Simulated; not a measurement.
# Cs2NaSbCl6, PBEsol with spin-orbit coupling: a self-consistent calculation at fixed positions

Program: an electronic-structure code (development build), plane waves with its own PAW datasets. The cell is a known structure type with other elements put in, then strained and with its atoms displaced. It was generated, and needn't be a real material.

## Input

Lengths are in Å, energies in eV and positions fractional. Keys for the starting density, mixing and convergence are left out.

```yaml
crystal:
  lattice:
    - [0.015381, 5.444427, 5.477109]
    - [5.445976, 0.019963, 5.472526]
    - [5.42292, 5.416789, 0.043019]
  atoms:
    - { symbol: Cs, position: [0.249064, 0.253761, 0.243942] }
    - { symbol: Cs, position: [0.757098, 0.752628, 0.74679] }
    - { symbol: Na, position: [0.506038, 0.505685, 0.495047] }
    - { symbol: Sb, position: [0.003092, 0.001115, 0.996835] }
    - { symbol: Cl, position: [0.241396, 0.758823, 0.772413] }
    - { symbol: Cl, position: [0.772751, 0.231637, 0.763312] }
    - { symbol: Cl, position: [0.766103, 0.237294, 0.226614] }
    - { symbol: Cl, position: [0.235393, 0.759298, 0.234974] }
    - { symbol: Cl, position: [0.776932, 0.768575, 0.236248] }
    - { symbol: Cl, position: [0.235542, 0.237698, 0.770121] }
kpoints:
  mp_grid: { grid: [3, 3, 3], shift: [0.0, 0.5, 0.0] }
magnetization:
  noncollinear: true
  spin_orbit: true
scf:
  occupations: { method: fermi_dirac }
hamiltonian:
  pseudopotentials: { kind: paw_fr }
  xc: pbesol
basis:
  ecutwfc: 420
```

## Result

- Free energy: -25446.2697 eV per cell, -2544.6270 eV per atom (its zero depends on the PAW datasets)
- Energy extrapolated to zero smearing: -25446.2697 eV per cell
- Valence electrons: 84
- k-points at the start of the run: 14
- Spin: spinor wavefunctions, with every site's spin moment under 0.01 μB

Electrons near each atom are the smooth valence density's integral over a sphere (radii in Å: Cs 1.40, Na 1.40, Sb 1.40, Cl 1.28). The spheres may overlap, only waves up to 11 Å⁻¹ are summed, and the values aren't ionic charges.

| Atom | Electrons |
|---|---|
| Cs 1 | 6.67 |
| Cs 2 | 6.67 |
| Na 3 | 8.19 |
| Sb 4 | 13.03 |
| Cl 5 | 6.22 |
| Cl 6 | 6.22 |
| Cl 7 | 6.22 |
| Cl 8 | 6.22 |
| Cl 9 | 6.23 |
| Cl 10 | 6.21 |

Long-wave Fourier components of the smooth valence density, as its integral over the cell times exp(-iG·r), in electrons:

| h k l | d, Å | Re | Im |
|---|---|---|---|
| 1 1 1 | 6.304 | 8.83 | 0.11 |
| 1 0 0 | 6.280 | 8.97 | -0.10 |
| 0 1 0 | 6.273 | 7.69 | 0.21 |
| 0 0 1 | 6.238 | 8.90 | 0.00 |
| 1 1 0 | 5.453 | 19.6 | 0.16 |
| 0 1 1 | 5.427 | 19.5 | -0.23 |
| 1 0 1 | 5.420 | 19.5 | -0.86 |
| 2 1 1 | 3.861 | 17.7 | -0.18 |
| 1 2 1 | 3.860 | 17.5 | 0.23 |
| 1 -1 0 | 3.838 | 17.4 | 0.51 |
| 1 0 -1 | 3.833 | 17.5 | -1.21 |
| 1 1 2 | 3.832 | 17.6 | -0.78 |
| 0 1 -1 | 3.828 | 17.3 | -1.33 |
| 2 2 1 | 3.299 | 2.42 | 0.84 |

This state isn't known to be the ground state.
